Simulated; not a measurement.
# Sn2S4N4C4, PBE: a self-consistent calculation at fixed positions

Program: an electronic-structure code (development build), plane waves with its own PAW datasets. The cell is strained, with displaced atoms. It was generated, and needn't be a real material.

## Input

Lengths are in Å, energies in eV and positions fractional. Keys for the starting density, mixing and convergence are left out.

```yaml
crystal:
  lattice:
    - [4.989403, -0.006758, -0.002823]
    - [-0.333984, 5.78817, 0.001589]
    - [-1.329298, -1.947738, 10.145361]
  atoms:
    - { symbol: Sn, position: [0.665711, 0.189287, 0.240968] }
    - { symbol: Sn, position: [0.320435, 0.818815, 0.751032] }
    - { symbol: S, position: [0.237044, 0.857414, 0.093828] }
    - { symbol: S, position: [0.757811, 0.140643, 0.902728] }
    - { symbol: S, position: [0.12449, 0.282185, 0.621657] }
    - { symbol: S, position: [0.884374, 0.722804, 0.377563] }
    - { symbol: "N", position: [0.348417, 0.400537, 0.1492] }
    - { symbol: "N", position: [0.637174, 0.588516, 0.849769] }
    - { symbol: "N", position: [0.414473, 0.213435, 0.402153] }
    - { symbol: "N", position: [0.574282, 0.774675, 0.592579] }
    - { symbol: C, position: [0.313181, 0.607656, 0.134653] }
    - { symbol: C, position: [0.686015, 0.397418, 0.865772] }
    - { symbol: C, position: [0.305756, 0.253963, 0.501711] }
    - { symbol: C, position: [0.699852, 0.757138, 0.503664] }
kpoints:
  mp_grid: { grid: [4, 3, 2], shift: [0.5, 0.0, 0.5] }
magnetization:
  spin_polarized: false
scf:
  occupations: { method: gaussian, width: 0.2127 }
  lower_state_search: "off"
hamiltonian:
  pseudopotentials: { kind: paw }
  xc: pbe
basis:
  ecutwfc: 420
```

## Result

- Free energy: -18193.7895 eV per cell, -1299.5564 eV per atom (its zero depends on the PAW datasets)
- Energy extrapolated to zero smearing: -18193.7895 eV per cell
- Valence electrons: 88
- k-points at the start of the run: 12
- Spin: not polarised

Electrons near each atom are the smooth valence density's integral over a sphere (radii in Å: Sn 1.40, S 1.32, N 1.02, C 1.06). The spheres may overlap, only waves up to 11 Å⁻¹ are summed, and the values aren't ionic charges.

| Atom | Electrons |
|---|---|
| Sn 1 | 12.02 |
| Sn 2 | 11.99 |
| S 3 | 5.62 |
| S 4 | 5.60 |
| S 5 | 5.63 |
| S 6 | 5.51 |
| N 7 | 5.14 |
| N 8 | 5.28 |
| N 9 | 5.23 |
| N 10 | 5.35 |
| C 11 | 4.53 |
| C 12 | 4.77 |
| C 13 | 4.66 |
| C 14 | 4.73 |

Long-wave Fourier components of the smooth valence density, as its integral over the cell times exp(-iG·r), in electrons:

| h k l | d, Å | Re | Im |
|---|---|---|---|
| 0 0 1 | 10.145 | -2.86 | 0.09 |
| 0 1 0 | 5.684 | 2.42 | -0.30 |
| 0 1 -1 | 5.413 | 13.4 | -0.83 |
| 0 0 2 | 5.072 | -12.3 | -1.10 |
| 1 0 0 | 4.931 | -20.6 | -1.08 |
| 1 0 -1 | 4.703 | -7.00 | 0.23 |
| 0 1 1 | 4.603 | -18.8 | -0.58 |
| 1 0 1 | 4.208 | 5.02 | 0.84 |
| 0 1 -2 | 4.198 | -6.57 | 0.60 |
| 1 -1 0 | 3.890 | -6.88 | -1.27 |
| 1 0 -2 | 3.815 | 24.3 | 0.00 |
| 1 -1 1 | 3.654 | -17.1 | -0.20 |
| 1 1 -1 | 3.637 | -5.09 | -0.47 |
| 1 -1 -1 | 3.611 | -4.48 | -0.26 |

This state isn't known to be the ground state.
